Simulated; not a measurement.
# LiHg3, r2SCAN: a self-consistent calculation at fixed positions

Program: an electronic-structure code (development build), plane waves with its own PAW datasets. The cell is a crystal's, with a point defect. It was generated, and needn't be a real material.

## Input

Lengths are in Å, energies in eV and positions fractional. Keys for the starting density, mixing and convergence are left out.

```yaml
crystal:
  lattice:
    - [3.310653, 0.001807, -3.539696]
    - [-0.02125, 3.33172, -0.023056]
    - [3.305103, -0.044306, 3.534147]
  atoms:
    - { symbol: Li, position: [0.998482, 0.497701, 0.490201] }
    - { symbol: Hg, position: [0.499247, 0.499598, 0.001076] }
    - { symbol: Hg, position: [0.99499, 0.998593, 0.001389] }
    - { symbol: Hg, position: [0.504082, 0.018147, 0.501958] }
kpoints:
  mp_grid: { grid: [4, 5, 4], shift: [0.0, 0.0, 0.5] }
magnetization:
  spin_polarized: false
scf:
  occupations: { method: fermi_dirac }
  lower_state_search: "off"
hamiltonian:
  pseudopotentials: { kind: paw }
  xc: r2scan
basis:
  ecutwfc: 500
```

## Result

- Free energy: -41688.9393 eV per cell, -10422.2348 eV per atom (its zero depends on the PAW datasets)
- Energy extrapolated to zero smearing: -41688.9247 eV per cell
- Valence electrons: 63
- k-points at the start of the run: 40
- Spin: not polarised

Electrons near each atom are the smooth valence density's integral over a sphere (radii in Å: Li 1.40, Hg 1.40). The spheres may overlap, only waves up to 11 Å⁻¹ are summed, and the values aren't ionic charges.

| Atom | Electrons |
|---|---|
| Li 1 | 2.61 |
| Hg 2 | 18.69 |
| Hg 3 | 18.65 |
| Hg 4 | 18.65 |

Long-wave Fourier components of the smooth valence density, as the integral over the cell of the density times exp(-iG·r), in electrons:

| h k l | d, Å | Re | Im |
|---|---|---|---|
| 1 0 0 | 4.836 | -14.1 | 0.88 |
| 0 0 1 | 4.827 | 14.1 | -0.20 |
| 1 0 -1 | 3.537 | 12.1 | 0.32 |
| 0 1 0 | 3.331 | 11.6 | -1.49 |
| 1 0 1 | 3.308 | 11.6 | -0.33 |
| 0 1 -1 | 2.766 | -9.88 | 1.20 |
| 1 -1 0 | 2.744 | 9.88 | -0.73 |
| 1 1 0 | 2.743 | 9.94 | 2.11 |
| 0 1 1 | 2.718 | -9.68 | 1.63 |
| 1 1 -1 | 2.441 | 32.1 | -0.71 |
| 2 0 0 | 2.418 | 31.8 | 0.24 |
| 0 0 2 | 2.414 | 31.8 | -0.36 |
| 1 -1 -1 | 2.409 | 31.6 | 1.31 |
| 1 -1 1 | 2.362 | 31.0 | 0.93 |

This state isn't known to be the ground state.
